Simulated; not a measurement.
# BaHGa2, PBE: a self-consistent calculation at fixed positions

Program: an electronic-structure code (development build), plane waves with its own PAW datasets. The cell is a known structure type with other elements put in, then strained and with its atoms displaced. It was generated, and needn't be a real material.

## Input

Lengths are in Å, energies in eV and positions fractional. Keys for the starting density, mixing and convergence are left out.

```yaml
crystal:
  lattice:
    - [4.436909, -0.031699, -0.014577]
    - [-2.245907, 3.842294, 0.00954]
    - [-0.017861, 0.003185, 5.375767]
  atoms:
    - { symbol: Ba, position: [0.05687, 0.020487, 0.02099] }
    - { symbol: H, position: [0.634832, 0.332967, 0.88626] }
    - { symbol: Ga, position: [0.327534, 0.640537, 0.425833] }
    - { symbol: Ga, position: [0.687663, 0.355841, 0.542325] }
kpoints:
  mp_grid: { grid: [5, 5, 4], shift: [0.0, 0.0, 0.5] }
magnetization:
  spin_polarized: false
scf:
  occupations: { method: fermi_dirac, width: 0.0812 }
  lower_state_search: "off"
hamiltonian:
  pseudopotentials: { kind: paw }
  xc: pbe
basis:
  ecutwfc: 420
```

## Result

- Free energy: -13532.5886 eV per cell, -3383.1472 eV per atom (its zero depends on the PAW datasets)
- Energy extrapolated to zero smearing: -13532.5521 eV per cell
- Valence electrons: 37
- k-points at the start of the run: 50
- Spin: not polarised

Electrons near each atom are the smooth valence density's integral over a sphere (radii in Å: Ba 1.40, H 0.66, Ga 1.40). The spheres may overlap, only waves up to 11 Å⁻¹ are summed, and the values aren't ionic charges.

| Atom | Electrons |
|---|---|
| Ba 1 | 7.39 |
| H 2 | 0.65 |
| Ga 3 | 12.01 |
| Ga 4 | 12.01 |

Long-wave Fourier components of the smooth valence density, as its integral over the cell times exp(-iG·r), in electrons:

| h k l | d, Å | Re | Im |
|---|---|---|---|
| 0 0 1 | 5.376 | -13.8 | -2.47 |
| 1 -1 0 | 3.862 | -4.41 | -1.35 |
| 0 1 0 | 3.826 | -8.33 | -1.47 |
| 1 0 0 | 3.814 | -4.63 | -0.73 |
| 1 -1 -1 | 3.146 | 4.64 | -1.03 |
| 1 -1 1 | 3.127 | 17.3 | -1.40 |
| 0 1 1 | 3.119 | 19.6 | 0.14 |
| 1 0 -1 | 3.118 | 16.7 | -2.05 |
| 0 1 -1 | 3.116 | 8.53 | -0.75 |
| 1 0 1 | 3.103 | 3.77 | -1.49 |
| 0 0 2 | 2.688 | 15.1 | 2.50 |
| 1 -2 0 | 2.225 | 16.7 | -1.08 |
| 2 -1 0 | 2.218 | 16.5 | -2.22 |
| 1 -1 -2 | 2.213 | 4.96 | -0.94 |

This state isn't known to be the ground state.
